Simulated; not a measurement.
# Zn2Cr4S8, r2SCAN: a self-consistent calculation at fixed positions

Program: an electronic-structure code (development build), plane waves with its own PAW datasets. The cell is a slab in vacuum. It was generated, and needn't be a real material.

## Input

Lengths are in Å, energies in eV and positions fractional. Keys for the starting density, mixing and convergence are left out.

```yaml
crystal:
  lattice:
    - [6.822034, 0.0, 0.0]
    - [3.932855, 6.101244, 0.0]
    - [0.0, 0.0, 22.14466146]
  atoms:
    - { symbol: Zn, position: [0.246322, 0.238068, 0.43911209] }
    - { symbol: Zn, position: [0.893445, 0.891843, 0.38383969] }
    - { symbol: Cr, position: [0.729163, 0.737625, 0.54457812] }
    - { symbol: Cr, position: [0.208006, 0.74052, 0.54713404] }
    - { symbol: Cr, position: [0.591468, 0.523317, 0.41491841] }
    - { symbol: Cr, position: [0.700095, 0.263565, 0.54173851] }
    - { symbol: S, position: [0.386917, 0.423568, 0.48551089] }
    - { symbol: S, position: [0.539749, 0.100753, 0.61616031] }
    - { symbol: S, position: [0.514331, 0.574879, 0.604842] }
    - { symbol: S, position: [0.985457, 0.613275, 0.61504812] }
    - { symbol: S, position: [0.821812, 0.421843, 0.48047294] }
    - { symbol: S, position: [0.007104, 0.074326, 0.61237956] }
    - { symbol: S, position: [0.38744, 0.892333, 0.48090233] }
    - { symbol: S, position: [0.817693, 0.971805, 0.4912063] }
kpoints:
  mp_grid: { grid: [3, 3, 1], shift: [0.0, 0.5, 0.0] }
magnetization:
  spin_polarized: false
scf:
  occupations: { method: cold, width: 0.0105 }
  lower_state_search: "off"
hamiltonian:
  pseudopotentials: { kind: paw }
  xc: r2scan
efield:
  axis: 3
  dipole_correction: true
  amplitude: -0.28
basis:
  ecutwfc: 500
```

## Result

- Free energy: -27423.4747 eV per cell, -1958.8196 eV per atom (its zero depends on the PAW datasets)
- Energy extrapolated to zero smearing: -27423.4747 eV per cell
- Valence electrons: 128
- k-points at the start of the run: 5
- Spin: not polarised

Electrons near each atom are the smooth valence density's integral over a sphere (radii in Å: Zn 1.40, Cr 1.40, S 1.32). The spheres may overlap, only waves up to 11 Å⁻¹ are summed, and the values aren't ionic charges.

| Atom | Electrons |
|---|---|
| Zn 1 | 11.15 |
| Zn 2 | 10.91 |
| Cr 3 | 13.39 |
| Cr 4 | 13.37 |
| Cr 5 | 13.42 |
| Cr 6 | 14.01 |
| S 7 | 5.56 |
| S 8 | 4.98 |
| S 9 | 5.34 |
| S 10 | 5.18 |
| S 11 | 5.79 |
| S 12 | 5.09 |
| S 13 | 5.34 |
| S 14 | 5.53 |

Long-wave Fourier components of the smooth valence density, as its integral over the cell times exp(-iG·r), in electrons:

| h k l | d, Å | Re | Im |
|---|---|---|---|
| 0 0 1 | 22.145 | -113 | 5.27 |
| 0 0 2 | 11.072 | 76.0 | -8.20 |
| 0 0 3 | 7.382 | -32.8 | 8.56 |
| 1 1 0 | 6.166 | 16.4 | 6.81 |
| 0 1 0 | 6.101 | -5.39 | 9.93 |
| 1 1 1 | 5.940 | -14.9 | -3.22 |
| 1 1 -1 | 5.940 | -14.2 | -5.90 |
| 0 1 1 | 5.882 | 3.52 | -7.97 |
| 0 1 -1 | 5.882 | 8.48 | -8.16 |
| 1 0 0 | 5.734 | -6.82 | 18.9 |
| 1 0 1 | 5.551 | 7.42 | -16.5 |
| 1 0 -1 | 5.551 | 7.76 | -15.6 |
| 0 0 4 | 5.536 | -0.59 | -8.34 |
| 1 1 2 | 5.387 | 11.9 | -4.38 |

This state isn't known to be the ground state.
